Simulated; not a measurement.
# Rb2F8Hg2, r2SCAN: a self-consistent calculation at fixed positions

Program: an electronic-structure code (development build), plane waves with its own PAW datasets. The cell is a known structure type with other elements put in, then strained and with its atoms displaced. It was generated, and needn't be a real material.

## Input

Lengths are in Å, energies in eV and positions fractional. Keys for the starting density, mixing and convergence are left out.

```yaml
crystal:
  lattice:
    - [-0.111464, 6.304945, -0.172097]
    - [6.404263, -0.111464, 0.134815]
    - [3.017147, 3.261737, -6.085859]
  atoms:
    - { symbol: Rb, position: [0.264804, 0.222247, 0.504374] }
    - { symbol: Rb, position: [0.726985, 0.739787, 0.500642] }
    - { symbol: F, position: [0.813739, 0.287973, 0.736193] }
    - { symbol: F, position: [0.301063, 0.461601, 0.772502] }
    - { symbol: F, position: [0.444463, 0.956474, 0.754075] }
    - { symbol: F, position: [0.965601, 0.779466, 0.73226] }
    - { symbol: F, position: [0.713062, 0.563455, 0.220844] }
    - { symbol: F, position: [0.223374, 0.716353, 0.229248] }
    - { symbol: F, position: [0.072843, 0.251496, 0.215266] }
    - { symbol: F, position: [0.551759, 0.047323, 0.232086] }
    - { symbol: Hg, position: [0.509626, 0.999408, 0.993867] }
    - { symbol: Hg, position: [0.009465, 0.494881, 0.021533] }
kpoints:
  mp_grid: { grid: [4, 3, 3], shift: [0.0, 0.0, 0.0] }
magnetization:
  spin_polarized: false
scf:
  occupations: { method: fermi_dirac }
  lower_state_search: "off"
hamiltonian:
  pseudopotentials: { kind: paw }
  xc: r2scan
basis:
  ecutwfc: 500
```

## Result

- Free energy: -40688.0090 eV per cell, -3390.6674 eV per atom (its zero depends on the PAW datasets)
- Energy extrapolated to zero smearing: -40687.8741 eV per cell
- Valence electrons: 114
- k-points at the start of the run: 19
- Spin: not polarised

Electrons near each atom are the smooth valence density's integral over a sphere (radii in Å: Rb 1.40, F 0.96, Hg 1.40). The spheres may overlap, only waves up to 11 Å⁻¹ are summed, and the values aren't ionic charges.

| Atom | Electrons |
|---|---|
| Rb 1 | 7.48 |
| Rb 2 | 7.48 |
| F 3 | 6.63 |
| F 4 | 6.67 |
| F 5 | 6.65 |
| F 6 | 6.60 |
| F 7 | 6.69 |
| F 8 | 6.66 |
| F 9 | 6.73 |
| F 10 | 6.67 |
| Hg 11 | 18.50 |
| Hg 12 | 18.71 |

Long-wave Fourier components of the smooth valence density, as its integral over the cell times exp(-iG·r), in electrons:

| h k l | d, Å | Re | Im |
|---|---|---|---|
| 0 0 1 | 6.057 | 24.1 | -1.08 |
| 0 1 0 | 5.755 | -0.85 | 0.44 |
| 1 0 1 | 5.712 | 0.58 | -2.96 |
| 0 1 1 | 5.564 | -1.58 | 2.51 |
| 1 0 0 | 5.468 | -1.61 | -1.94 |
| 1 -1 0 | 4.564 | -32.4 | 2.39 |
| 1 1 1 | 4.414 | -30.8 | 6.43 |
| 1 -1 1 | 3.770 | -37.6 | 5.81 |
| 1 1 2 | 3.583 | -38.6 | 3.10 |
| 1 1 0 | 3.552 | -40.5 | -0.88 |
| 1 -1 -1 | 3.531 | -38.1 | 3.64 |
| 1 0 2 | 3.484 | 0.98 | -6.34 |
| 0 1 -1 | 3.479 | -1.90 | -4.19 |
| 0 1 2 | 3.353 | 1.61 | 3.07 |

This state isn't known to be the ground state.
